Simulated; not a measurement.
# Na2Rh2Rb4F12, r2SCAN: a self-consistent calculation at fixed positions

Program: an electronic-structure code (development build), plane waves with its own PAW datasets. The cell is strained, with displaced atoms. It was generated, and needn't be a real material.

## Input

Lengths are in Å, energies in eV and positions fractional. Keys for the starting density, mixing and convergence are left out.

```yaml
crystal:
  lattice:
    - [-4.317315, 8.717308, 4.332521]
    - [4.336225, 0.011957, 4.327518]
    - [4.324683, 4.350588, 0.023499]
  atoms:
    - { symbol: Na, position: [0.251172, 0.747774, 0.498526] }
    - { symbol: Na, position: [0.75396, 0.255932, 0.497484] }
    - { symbol: Rh, position: [0.0013, 0.00554, 0.990358] }
    - { symbol: Rh, position: [0.505417, 0.504251, 0.995513] }
    - { symbol: Rb, position: [0.126502, 0.382393, 0.250234] }
    - { symbol: Rb, position: [0.626328, 0.87978, 0.25132] }
    - { symbol: Rb, position: [0.376445, 0.127386, 0.74576] }
    - { symbol: Rb, position: [0.873651, 0.6208, 0.752096] }
    - { symbol: F, position: [0.388944, 0.628061, 0.223855] }
    - { symbol: F, position: [0.879552, 0.113858, 0.236659] }
    - { symbol: F, position: [0.114975, 0.889375, 0.223262] }
    - { symbol: F, position: [0.620156, 0.386138, 0.22567] }
    - { symbol: F, position: [0.116763, 0.879987, 0.768166] }
    - { symbol: F, position: [0.617897, 0.382314, 0.761925] }
    - { symbol: F, position: [0.388186, 0.620241, 0.770249] }
    - { symbol: F, position: [0.882032, 0.119031, 0.765812] }
    - { symbol: F, position: [0.116027, 0.357674, 0.758764] }
    - { symbol: F, position: [0.621499, 0.850938, 0.762848] }
    - { symbol: F, position: [0.386483, 0.152803, 0.232441] }
    - { symbol: F, position: [0.883287, 0.638317, 0.242873] }
kpoints:
  mp_grid: { grid: [2, 4, 4], shift: [0.5, 0.0, 0.5] }
magnetization:
  spin_polarized: false
scf:
  occupations: { method: fermi_dirac }
  lower_state_search: "off"
hamiltonian:
  pseudopotentials: { kind: paw }
  xc: r2scan
basis:
  ecutwfc: 500
```

## Result

- Free energy: -38654.8403 eV per cell, -1932.7420 eV per atom (its zero depends on the PAW datasets)
- Energy extrapolated to zero smearing: -38654.8403 eV per cell
- Valence electrons: 172
- k-points at the start of the run: 16
- Spin: not polarised

Electrons near each atom are the smooth valence density's integral over a sphere (radii in Å: Na 1.40, Rh 1.40, Rb 1.40, F 0.96). The spheres may overlap, only waves up to 11 Å⁻¹ are summed, and the values aren't ionic charges.

| Atom | Electrons |
|---|---|
| Na 1 | 8.33 |
| Na 2 | 8.39 |
| Rh 3 | 16.31 |
| Rh 4 | 16.42 |
| Rb 5 | 7.45 |
| Rb 6 | 7.45 |
| Rb 7 | 7.45 |
| Rb 8 | 7.45 |
| F 9 | 6.72 |
| F 10 | 6.71 |
| F 11 | 6.72 |
| F 12 | 6.72 |
| F 13 | 6.72 |
| F 14 | 6.72 |
| F 15 | 6.72 |
| F 16 | 6.72 |
| F 17 | 6.72 |
| F 18 | 6.73 |
| F 19 | 6.72 |
| F 20 | 6.70 |

Long-wave Fourier components of the smooth valence density, as its integral over the cell times exp(-iG·r), in electrons:

| h k l | d, Å | Re | Im |
|---|---|---|---|
| 1 0 0 | 10.008 | -0.15 | 1.53 |
| 1 0 1 | 5.230 | -0.51 | 0.27 |
| 0 1 1 | 5.228 | 0.21 | 0.64 |
| 0 1 0 | 5.210 | -0.91 | 0.01 |
| 1 1 1 | 5.019 | 21.7 | -0.01 |
| 2 0 0 | 5.004 | 20.3 | -0.78 |
| 1 -1 0 | 5.000 | 19.0 | 0.34 |
| 0 0 1 | 4.982 | 20.3 | 1.14 |
| 2 0 1 | 4.352 | 43.5 | -0.55 |
| 1 -1 -1 | 4.326 | 43.2 | -1.74 |
| 1 1 0 | 4.317 | 43.0 | -2.10 |
| 2 1 1 | 3.991 | -0.15 | 0.55 |
| 2 -1 0 | 3.981 | -0.71 | 0.39 |
| 1 0 -1 | 3.954 | -0.82 | -0.78 |

This state isn't known to be the ground state.
